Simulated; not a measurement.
# CoHf, ωPBEh: a self-consistent calculation at fixed positions

Program: an electronic-structure code (development build), plane waves with its own PAW datasets. The cell is a known structure type with other elements put in, then strained and with its atoms displaced. It was generated, and needn't be a real material.

## Input

Lengths are in Å, energies in eV and positions fractional. Keys for the starting density, mixing and convergence are left out.

```yaml
crystal:
  lattice:
    - [3.217242, 0.041357, 0.020468]
    - [0.041357, 3.18056, 0.023113]
    - [0.020468, 0.023113, 3.1416]
  atoms:
    - { symbol: Co, position: [0.494871, 0.51962, 0.482617], spin: 3.0 }
    - { symbol: Hf, position: [0.096409, 0.986346, 0.962349] }
kpoints:
  mp_grid: { grid: [6, 6, 6], shift: [0, 0, 0] }
magnetization:
  spin_polarized: true
scf:
  occupations: { method: fermi_dirac }
hamiltonian:
  pseudopotentials: { kind: paw }
  xc: wpbeh
basis:
  ecutwfc: 420
```

## Result

- Free energy: -20837.6330 eV per cell, -10418.8165 eV per atom (its zero depends on the PAW datasets)
- Energy extrapolated to zero smearing: -20837.6263 eV per cell
- Valence electrons: 43
- k-points at the start of the run: 112
- Spin: collinear
- Total spin moment of the cell: about 1.0 μB

Electrons near each atom are the smooth valence density's integral over a sphere (radii in Å: Co 1.39, Hf 1.40). The spheres may overlap, only waves up to 11 Å⁻¹ are summed, and the values aren't ionic charges. The spin moments are the program's own, from other spheres that don't overlap.

| Atom | Electrons | Spin moment, μB |
|---|---|---|
| Co 1 | 16.93 | 1.63 |
| Hf 2 | 24.11 | -0.18 |

Long-wave Fourier components of the smooth valence density, as its integral over the cell times exp(-iG·r), in electrons:

| h k l | d, Å | Re | Im |
|---|---|---|---|
| 1 0 0 | 3.216 | 1.83 | -10.8 |
| 0 1 0 | 3.179 | 5.02 | 3.17 |
| 0 0 1 | 3.141 | 4.51 | 2.79 |
| 1 1 0 | 2.291 | 22.7 | -7.90 |
| 1 0 1 | 2.261 | 23.3 | -3.48 |
| 0 1 1 | 2.251 | 23.5 | 4.18 |
| 1 0 -1 | 2.233 | 19.5 | -10.9 |
| 1 -1 0 | 2.233 | 20.8 | -7.04 |
| 0 1 -1 | 2.219 | 23.5 | -4.43 |
| 1 1 1 | 1.868 | 1.83 | -3.29 |
| 1 1 -1 | 1.834 | -0.64 | -5.75 |
| 1 -1 -1 | 1.821 | -2.19 | -9.06 |
| 1 -1 1 | 1.819 | 1.32 | -7.01 |
| 2 0 0 | 1.608 | 10.8 | -7.83 |

This state isn't known to be the ground state.
